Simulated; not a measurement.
# Yb2Co4, a composed functional: a self-consistent calculation at fixed positions

Program: an electronic-structure code (development build), plane waves with its own PAW datasets. The cell is strained, with displaced atoms. It was generated, and needn't be a real material.

## Input

Lengths are in Å, energies in eV and positions fractional. Keys for the starting density, mixing and convergence are left out.

```yaml
crystal:
  lattice:
    - [-0.016604, 3.565822, 3.580624]
    - [3.746981, -0.112269, 3.676288]
    - [3.619142, 3.533647, 0.015571]
  atoms:
    - { symbol: Yb, position: [0.064313, 0.973176, 0.985874] }
    - { symbol: Yb, position: [0.313091, 0.235419, 0.16316] }
    - { symbol: Co, position: [0.614783, 0.668322, 0.591218] }
    - { symbol: Co, position: [0.143882, 0.592987, 0.653173] }
    - { symbol: Co, position: [0.594584, 0.634821, 0.12868] }
    - { symbol: Co, position: [0.63612, 0.118183, 0.595496] }
kpoints:
  mp_grid: { grid: [4, 4, 4], shift: [0.0, 0.5, 0.5] }
magnetization:
  spin_polarized: false
scf:
  occupations: { method: fermi_dirac, width: 0.0164 }
  lower_state_search: standard
hamiltonian:
  pseudopotentials: { kind: paw }
  xc: { exchange: r2scan, correlation: pbesol }
basis:
  ecutwfc: 500
```

## Result

- Free energy: -48174.9588 eV per cell, -8029.1598 eV per atom (its zero depends on the PAW datasets)
- Energy extrapolated to zero smearing: -48174.9501 eV per cell
- Valence electrons: 116
- k-points at the start of the run: 32
- Spin: not polarised

Electrons near each atom are the smooth valence density's integral over a sphere (radii in Å: Yb 1.40, Co 1.39). The spheres may overlap, only waves up to 11 Å⁻¹ are summed, and the values aren't ionic charges.

| Atom | Electrons |
|---|---|
| Yb 1 | 22.23 |
| Yb 2 | 22.24 |
| Co 3 | 16.71 |
| Co 4 | 16.73 |
| Co 5 | 16.75 |
| Co 6 | 16.68 |

Long-wave Fourier components of the smooth valence density, as the integral over the cell of the density times exp(-iG·r), in electrons:

| h k l | d, Å | Re | Im |
|---|---|---|---|
| 0 1 0 | 4.330 | 2.79 | 5.70 |
| 1 0 0 | 4.182 | -13.2 | -8.24 |
| 1 1 1 | 4.156 | -4.07 | -6.02 |
| 0 0 1 | 4.135 | 6.85 | 2.67 |
| 0 1 1 | 3.688 | 0.54 | -6.62 |
| 1 1 0 | 3.619 | -1.51 | 1.57 |
| 1 0 1 | 3.603 | 6.37 | -8.51 |
| 1 -1 0 | 2.629 | 25.5 | -3.40 |
| 1 2 1 | 2.622 | 29.8 | 7.75 |
| 0 1 -1 | 2.581 | 26.1 | -4.35 |
| 1 0 -1 | 2.545 | 21.4 | -26.6 |
| 1 1 2 | 2.528 | 24.1 | 6.87 |
| 2 1 1 | 2.527 | 26.6 | -3.90 |
| 0 2 1 | 2.263 | 15.1 | 32.0 |

This state isn't known to be the ground state. Spin polarisation was switched off, and a magnetic state may lie much lower.
